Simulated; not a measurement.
# H10Hf6, PBE: a self-consistent calculation at fixed positions

Program: an electronic-structure code (development build), plane waves with its own PAW datasets. The cell is a known structure type with other elements put in, then strained and with its atoms displaced. It was generated, and needn't be a real material.

## Input

Lengths are in Å, energies in eV and positions fractional. Keys for the starting density, mixing and convergence are left out.

```yaml
crystal:
  lattice:
    - [5.027195, -0.034094, -0.050673]
    - [-0.06556, 9.840169, 0.127705]
    - [-0.038595, 0.050582, 3.858656]
  atoms:
    - { symbol: H, position: [0.30451, 0.379998, 0.507976] }
    - { symbol: H, position: [0.698059, 0.614243, 0.500631] }
    - { symbol: H, position: [0.800226, 0.114243, 0.500909] }
    - { symbol: H, position: [0.190741, 0.883259, 0.508059] }
    - { symbol: Hf, position: [0.003126, 0.998692, 0.006093] }
    - { symbol: Hf, position: [0.506855, 0.497422, 0.002309] }
    - { symbol: Hf, position: [0.355834, 0.132152, 0.508094] }
    - { symbol: Hf, position: [0.643873, 0.873419, 0.492652] }
    - { symbol: Hf, position: [0.851536, 0.369288, 0.508384] }
    - { symbol: Hf, position: [0.148705, 0.62951, 0.506651] }
    - { symbol: H, position: [0.00158, 0.499978, 0.993715] }
    - { symbol: H, position: [0.49968, 0.999011, 0.99875] }
    - { symbol: H, position: [0.117516, 0.230807, 0.001194] }
    - { symbol: H, position: [0.882106, 0.773218, 0.010139] }
    - { symbol: H, position: [0.621273, 0.270233, 0.996515] }
    - { symbol: H, position: [0.383011, 0.728519, 0.007287] }
kpoints:
  mp_grid: { grid: [4, 2, 5], shift: [0.5, 0.0, 0.0] }
magnetization:
  spin_polarized: true
scf:
  occupations: { method: fermi_dirac }
hamiltonian:
  pseudopotentials: { kind: paw }
  xc: pbe
basis:
  ecutwfc: 420
```

## Result

- Free energy: -94483.2279 eV per cell, -5905.2017 eV per atom (its zero depends on the PAW datasets)
- Energy extrapolated to zero smearing: -94483.0890 eV per cell
- Valence electrons: 166
- k-points at the start of the run: 20
- Spin: collinear, with every site's spin moment under 0.01 μB

Electrons near each atom are the smooth valence density's integral over a sphere (radii in Å: H 0.66, Hf 1.40). The spheres may overlap, only waves up to 11 Å⁻¹ are summed, and the values aren't ionic charges.

| Atom | Electrons |
|---|---|
| H 1 | 0.59 |
| H 2 | 0.59 |
| H 3 | 0.59 |
| H 4 | 0.59 |
| Hf 5 | 24.03 |
| Hf 6 | 24.01 |
| Hf 7 | 23.92 |
| Hf 8 | 23.92 |
| Hf 9 | 23.94 |
| Hf 10 | 23.90 |
| H 11 | 0.59 |
| H 12 | 0.59 |
| H 13 | 0.57 |
| H 14 | 0.58 |
| H 15 | 0.58 |
| H 16 | 0.57 |

Long-wave Fourier components of the smooth valence density, as its integral over the cell times exp(-iG·r), in electrons:

| h k l | d, Å | Re | Im |
|---|---|---|---|
| 0 1 0 | 9.837 | 0.19 | -0.94 |
| 1 0 0 | 5.026 | -0.97 | 0.51 |
| 0 2 0 | 4.918 | 37.6 | 1.20 |
| 1 -1 0 | 4.500 | 6.03 | -1.56 |
| 1 1 0 | 4.452 | 7.34 | -0.05 |
| 0 0 1 | 3.857 | -38.4 | 0.98 |
| 0 1 1 | 3.623 | 1.49 | -1.29 |
| 0 1 -1 | 3.560 | -1.74 | 2.13 |
| 1 -2 0 | 3.538 | 58.7 | 1.62 |
| 1 2 0 | 3.493 | -58.6 | 1.03 |
| 0 3 0 | 3.279 | 0.40 | 1.42 |
| 1 0 -1 | 3.090 | -0.46 | -0.08 |
| 0 2 1 | 3.074 | 39.2 | -0.16 |
| 1 0 1 | 3.031 | 2.06 | 0.95 |

This state isn't known to be the ground state.
